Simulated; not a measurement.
# Sn2S2Ni3, r2SCAN: a self-consistent calculation at fixed positions

Program: an electronic-structure code (development build), plane waves with its own PAW datasets. The cell is strained, with displaced atoms. It was generated, and needn't be a real material.

## Input

Lengths are in Å, energies in eV and positions fractional. Keys for the starting density, mixing and convergence are left out.

```yaml
crystal:
  lattice:
    - [5.638655, -0.03297, -0.065182]
    - [2.732431, 4.80576, -0.006781]
    - [2.698054, 1.592639, 4.476971]
  atoms:
    - { symbol: Sn, position: [0.515316, 0.536395, 0.423439] }
    - { symbol: S, position: [0.211126, 0.228605, 0.186788] }
    - { symbol: S, position: [0.839378, 0.731557, 0.744788] }
    - { symbol: Sn, position: [0.026613, 0.942078, 0.010851] }
    - { symbol: Ni, position: [0.028277, 0.521873, 0.473679] }
    - { symbol: Ni, position: [0.511434, 0.022629, 0.466732] }
    - { symbol: Ni, position: [0.535483, 0.484572, 0.938461] }
kpoints:
  mp_grid: { grid: [4, 4, 4], shift: [0.0, 0.0, 0.0] }
magnetization:
  spin_polarized: false
scf:
  occupations: { method: fermi_dirac }
  lower_state_search: "off"
hamiltonian:
  pseudopotentials: { kind: paw }
  xc: r2scan
basis:
  ecutwfc: 500
```

## Result

- Free energy: -31426.2558 eV per cell, -4489.4651 eV per atom (its zero depends on the PAW datasets)
- Energy extrapolated to zero smearing: -31426.1918 eV per cell
- Valence electrons: 94
- k-points at the start of the run: 36
- Spin: not polarised

Electrons near each atom are the smooth valence density's integral over a sphere (radii in Å: Sn 1.40, S 1.32, Ni 1.38). The spheres may overlap, only waves up to 11 Å⁻¹ are summed, and the values aren't ionic charges.

| Atom | Electrons |
|---|---|
| Sn 1 | 12.14 |
| S 2 | 5.35 |
| S 3 | 5.76 |
| Sn 4 | 12.17 |
| Ni 5 | 18.27 |
| Ni 6 | 17.60 |
| Ni 7 | 17.73 |

Long-wave Fourier components of the smooth valence density, as the integral over the cell of the density times exp(-iG·r), in electrons:

| h k l | d, Å | Re | Im |
|---|---|---|---|
| 1 0 0 | 4.665 | -12.5 | 0.55 |
| 0 1 0 | 4.533 | -16.0 | 4.58 |
| 1 1 1 | 4.501 | 42.0 | 0.49 |
| 0 0 1 | 4.500 | -13.7 | -5.20 |
| 1 1 0 | 3.966 | -1.93 | 5.08 |
| 0 1 1 | 3.933 | -1.25 | -4.75 |
| 1 0 1 | 3.917 | -2.54 | 0.81 |
| 1 0 -1 | 2.823 | 7.63 | 1.76 |
| 1 -1 0 | 2.821 | 4.43 | -8.63 |
| 2 1 1 | 2.817 | 3.96 | -3.54 |
| 1 2 1 | 2.764 | 5.75 | 1.53 |
| 0 1 -1 | 2.758 | 4.52 | 2.12 |
| 1 1 2 | 2.732 | 0.91 | 11.0 |
| 2 1 0 | 2.423 | -12.2 | 9.84 |

This state isn't known to be the ground state. Spin polarisation was switched off, and a magnetic state may lie much lower.
